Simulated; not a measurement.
# Zn2Se2, r2SCAN: a self-consistent calculation at fixed positions

Program: an electronic-structure code (development build), plane waves with its own PAW datasets. The cell is a known structure type with other elements put in, at an estimated volume. It was generated, and needn't be a real material.

## Input

Lengths are in Å, energies in eV and positions fractional. Keys for the starting density, mixing and convergence are left out.

```yaml
crystal:
  lattice:
    - [4.076934, 0.0, 0.0]
    - [-2.038467, 3.53073, 0.0]
    - [0.0, 0.0, 6.67395]
  atoms:
    - { symbol: Zn, position: [0.33333, 0.66667, 0.0] }
    - { symbol: Zn, position: [0.66666, 0.33333, 0.5] }
    - { symbol: Se, position: [0.33333, 0.66667, 0.385] }
    - { symbol: Se, position: [0.66666, 0.33333, 0.885] }
kpoints:
  mp_grid: { grid: [5, 5, 3], shift: [0.0, 0.0, 0.5] }
magnetization:
  spin_polarized: false
scf:
  occupations: { method: fermi_dirac, width: 0.0318 }
  lower_state_search: "off"
hamiltonian:
  pseudopotentials: { kind: paw }
  xc: r2scan
basis:
  ecutwfc: 500
```

## Result

- Free energy: -17610.8993 eV per cell, -4402.7248 eV per atom (its zero depends on the PAW datasets)
- Energy extrapolated to zero smearing: -17610.8993 eV per cell
- Valence electrons: 56
- k-points at the start of the run: 10
- Spin: not polarised

Electrons near each atom are the smooth valence density's integral over a sphere (radii in Å: Zn 1.40, Se 1.40). The spheres may overlap, only waves up to 11 Å⁻¹ are summed, and the values aren't ionic charges.

| Atom | Electrons |
|---|---|
| Zn 1 | 11.21 |
| Zn 2 | 11.21 |
| Se 3 | 15.14 |
| Se 4 | 15.14 |

Long-wave Fourier components of the smooth valence density, as its integral over the cell times exp(-iG·r), in electrons:

| h k l | d, Å | Re | Im |
|---|---|---|---|
| 0 1 0 | 3.531 | -21.1 | 0.00 |
| 1 0 0 | 3.531 | -21.1 | 0.00 |
| 1 -1 0 | 3.531 | -21.1 | 0.00 |
| 0 0 2 | 3.337 | 20.7 | 23.1 |
| 0 1 1 | 3.121 | 12.8 | 0.32 |
| 0 1 -1 | 3.121 | -12.8 | 0.32 |
| 1 0 1 | 3.121 | -12.8 | -0.32 |
| 1 0 -1 | 3.121 | 12.8 | -0.32 |
| 1 -1 1 | 3.121 | 12.8 | 0.32 |
| 1 -1 -1 | 3.121 | -12.8 | 0.32 |
| 0 1 2 | 2.425 | -8.59 | -9.22 |
| 0 1 -2 | 2.425 | -8.59 | 9.22 |
| 1 0 2 | 2.425 | -8.59 | -9.22 |
| 1 0 -2 | 2.425 | -8.59 | 9.22 |

This state isn't known to be the ground state.
